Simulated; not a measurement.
# Pt3Lu, a composed functional: a self-consistent calculation at fixed positions

Program: an electronic-structure code (development build), plane waves with its own PAW datasets. The cell is strained, with displaced atoms. It was generated, and needn't be a real material.

## Input

Lengths are in Å, energies in eV and positions fractional. Keys for the starting density, mixing and convergence are left out.

```yaml
crystal:
  lattice:
    - [4.0605, -0.029577, -0.060206]
    - [-0.029577, 4.191778, 0.17391]
    - [-0.060206, 0.17391, 4.123654]
  atoms:
    - { symbol: Pt, position: [0.006198, 0.461358, 0.478182] }
    - { symbol: Pt, position: [0.528488, 0.038949, 0.457216] }
    - { symbol: Pt, position: [0.518476, 0.518293, 0.998126] }
    - { symbol: Lu, position: [0.99507, 0.001653, 0.940486] }
kpoints:
  mp_grid: { grid: [5, 4, 5], shift: [0.5, 0.0, 0.0] }
magnetization:
  spin_polarized: false
scf:
  occupations: { method: fermi_dirac, width: 0.0499 }
  lower_state_search: "off"
hamiltonian:
  pseudopotentials: { kind: paw }
  xc: { exchange: rpbe, correlation: pbe }
basis:
  ecutwfc: 420
```

## Result

- Free energy: -52358.3223 eV per cell, -13089.5806 eV per atom (its zero depends on the PAW datasets)
- Energy extrapolated to zero smearing: -52358.3098 eV per cell
- Valence electrons: 79
- k-points at the start of the run: 51
- Spin: not polarised

Electrons near each atom are the smooth valence density's integral over a sphere (radii in Å: Pt 1.40, Lu 1.40). The spheres may overlap, only waves up to 11 Å⁻¹ are summed, and the values aren't ionic charges.

| Atom | Electrons |
|---|---|
| Pt 1 | 17.05 |
| Pt 2 | 17.07 |
| Pt 3 | 17.00 |
| Lu 4 | 23.14 |

Long-wave Fourier components of the smooth valence density, as its integral over the cell times exp(-iG·r), in electrons:

| h k l | d, Å | Re | Im |
|---|---|---|---|
| 0 1 0 | 4.181 | 6.48 | -5.26 |
| 0 0 1 | 4.112 | 5.63 | 2.04 |
| 1 0 0 | 4.059 | 6.68 | 4.09 |
| 0 1 1 | 3.062 | 4.47 | 11.2 |
| 1 0 -1 | 2.931 | 4.56 | -7.10 |
| 1 -1 0 | 2.930 | 6.76 | 3.00 |
| 1 1 0 | 2.894 | 7.19 | 0.12 |
| 1 0 1 | 2.848 | 5.05 | 7.58 |
| 0 1 -1 | 2.817 | 6.43 | 1.20 |
| 1 -1 -1 | 2.481 | 39.8 | -10.4 |
| 1 1 1 | 2.409 | 38.3 | 5.38 |
| 1 1 -1 | 2.326 | 35.6 | -11.5 |
| 1 -1 1 | 2.302 | 36.4 | 7.27 |
| 0 2 0 | 2.090 | 31.9 | -1.88 |

This state isn't known to be the ground state.
